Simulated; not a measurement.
# Ag6Sb2, r2SCAN: a self-consistent calculation at fixed positions

Program: an electronic-structure code (development build), plane waves with its own PAW datasets. The cell is a known structure type with other elements put in, at an estimated volume. It was generated, and needn't be a real material.

## Input

Lengths are in Å, energies in eV and positions fractional. Keys for the starting density, mixing and convergence are left out.

```yaml
crystal:
  lattice:
    - [6.107242, 0.0, 0.0]
    - [0.0, 4.891729, 0.0]
    - [0.0, 0.0, 5.305257]
  atoms:
    - { symbol: Ag, position: [0.0, 0.25, 0.6631] }
    - { symbol: Ag, position: [0.5, 0.25, 0.6631] }
    - { symbol: Ag, position: [0.5, 0.75, 0.3369] }
    - { symbol: Ag, position: [0.0, 0.75, 0.3369] }
    - { symbol: Ag, position: [0.25, 0.75, 0.8277] }
    - { symbol: Ag, position: [0.75, 0.25, 0.1723] }
    - { symbol: Sb, position: [0.25, 0.25, 0.1687] }
    - { symbol: Sb, position: [0.75, 0.75, 0.8313] }
kpoints:
  mp_grid: { grid: [3, 4, 4], shift: [0.0, 0.0, 0.5] }
magnetization:
  spin_polarized: false
scf:
  occupations: { method: fermi_dirac }
  lower_state_search: "off"
hamiltonian:
  pseudopotentials: { kind: paw }
  xc: r2scan
basis:
  ecutwfc: 500
```

## Result

- Free energy: -58621.4827 eV per cell, -7327.6853 eV per atom (its zero depends on the PAW datasets)
- Energy extrapolated to zero smearing: -58621.4462 eV per cell
- Valence electrons: 144
- k-points at the start of the run: 12
- Spin: not polarised

Electrons near each atom are the smooth valence density's integral over a sphere (radii in Å: Ag 1.40, Sb 1.40). The spheres may overlap, only waves up to 11 Å⁻¹ are summed, and the values aren't ionic charges.

| Atom | Electrons |
|---|---|
| Ag 1 | 18.03 |
| Ag 2 | 18.03 |
| Ag 3 | 18.03 |
| Ag 4 | 18.03 |
| Ag 5 | 18.02 |
| Ag 6 | 18.02 |
| Sb 7 | 13.09 |
| Sb 8 | 13.09 |

Long-wave Fourier components of the smooth valence density, as its integral over the cell times exp(-iG·r), in electrons:

| h k l | d, Å | Re | Im |
|---|---|---|---|
| 0 0 1 | 5.305 | -6.72 | 0.00 |
| 1 0 1 | 4.005 | 7.45 | 0.00 |
| 1 0 -1 | 4.005 | -7.45 | 0.00 |
| 1 1 0 | 3.818 | 8.10 | 0.00 |
| 1 -1 0 | 3.818 | -8.10 | 0.00 |
| 0 1 1 | 3.596 | 5.66 | 0.00 |
| 0 1 -1 | 3.596 | -5.66 | 0.00 |
| 1 1 1 | 3.099 | 3.20 | 0.00 |
| 1 1 -1 | 3.099 | 3.20 | 0.00 |
| 1 -1 1 | 3.099 | -3.20 | 0.00 |
| 1 -1 -1 | 3.099 | -3.20 | 0.00 |
| 2 0 0 | 3.054 | 7.62 | 0.00 |
| 0 0 2 | 2.653 | -42.2 | 0.00 |
| 2 0 1 | 2.647 | -42.2 | 0.00 |

This state isn't known to be the ground state.
